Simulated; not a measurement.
# Cu6Zn6, LDA: a self-consistent calculation at fixed positions

Program: an electronic-structure code (development build), plane waves with its own PAW datasets. The cell is a slab in vacuum. It was generated, and needn't be a real material.

## Input

Lengths are in Å, energies in eV and positions fractional. Keys for the starting density, mixing and convergence are left out.

```yaml
crystal:
  lattice:
    - [2.912979, 0.0, 0.0]
    - [0.037818, 2.919366, 0.0]
    - [0.0, 0.0, 33.12238779]
  atoms:
    - { symbol: Cu, position: [0.96521, 0.931274, 0.25662401] }
    - { symbol: Cu, position: [0.113831, 0.063043, 0.34095264] }
    - { symbol: Cu, position: [0.980871, 0.033851, 0.43115039] }
    - { symbol: Cu, position: [0.072679, 0.883592, 0.52373468] }
    - { symbol: Cu, position: [0.957723, 0.034375, 0.60724283] }
    - { symbol: Cu, position: [0.046433, 0.012114, 0.6950157] }
    - { symbol: Zn, position: [0.470985, 0.439294, 0.30531517] }
    - { symbol: Zn, position: [0.481522, 0.56221, 0.38129272] }
    - { symbol: Zn, position: [0.498031, 0.529259, 0.47965338] }
    - { symbol: Zn, position: [0.608549, 0.559508, 0.56544372] }
    - { symbol: Zn, position: [0.504963, 0.59554, 0.63956448] }
    - { symbol: Zn, position: [0.518751, 0.522848, 0.74337599] }
kpoints:
  mp_grid: { grid: [6, 6, 1], shift: [0.0, 0.0, 0.0] }
magnetization:
  spin_polarized: false
scf:
  occupations: { method: fermi_dirac }
  lower_state_search: "off"
hamiltonian:
  pseudopotentials: { kind: paw }
  xc: lda
efield:
  axis: 3
  dipole_correction: true
basis:
  ecutwfc: 420
```

## Result

- Free energy: -58807.2717 eV per cell, -4900.6060 eV per atom (its zero depends on the PAW datasets)
- Energy extrapolated to zero smearing: -58807.2032 eV per cell
- Valence electrons: 186
- k-points at the start of the run: 20
- Spin: not polarised

Electrons near each atom are the smooth valence density's integral over a sphere (radii in Å: Cu 1.40, Zn 1.40). The spheres may overlap, only waves up to 11 Å⁻¹ are summed, and the values aren't ionic charges.

| Atom | Electrons |
|---|---|
| Cu 1 | 18.29 |
| Cu 2 | 19.40 |
| Cu 3 | 18.61 |
| Cu 4 | 19.00 |
| Cu 5 | 19.23 |
| Cu 6 | 18.48 |
| Zn 7 | 12.16 |
| Zn 8 | 11.72 |
| Zn 9 | 11.60 |
| Zn 10 | 11.98 |
| Zn 11 | 11.80 |
| Zn 12 | 11.14 |

Long-wave Fourier components of the smooth valence density, as its integral over the cell times exp(-iG·r), in electrons:

| h k l | d, Å | Re | Im |
|---|---|---|---|
| 0 0 1 | 33.122 | -112 | -5.31 |
| 0 0 2 | 16.561 | -9.29 | -1.79 |
| 0 0 3 | 11.041 | 37.2 | 10.7 |
| 0 0 4 | 8.281 | 5.66 | -8.18 |
| 0 0 5 | 6.625 | -16.2 | 1.60 |
| 0 0 6 | 5.520 | -9.24 | -0.69 |
| 0 0 7 | 4.732 | 9.52 | -1.79 |
| 0 0 8 | 4.140 | 10.8 | 9.25 |
| 0 0 9 | 3.680 | -7.09 | -4.35 |
| 0 0 10 | 3.312 | -8.96 | -21.1 |
| 0 0 11 | 3.011 | 1.62 | 41.0 |
| 0 1 0 | 2.919 | 33.1 | 13.4 |
| 1 0 0 | 2.913 | 32.0 | -7.44 |
| 0 1 1 | 2.908 | -23.7 | -19.1 |

This state isn't known to be the ground state.
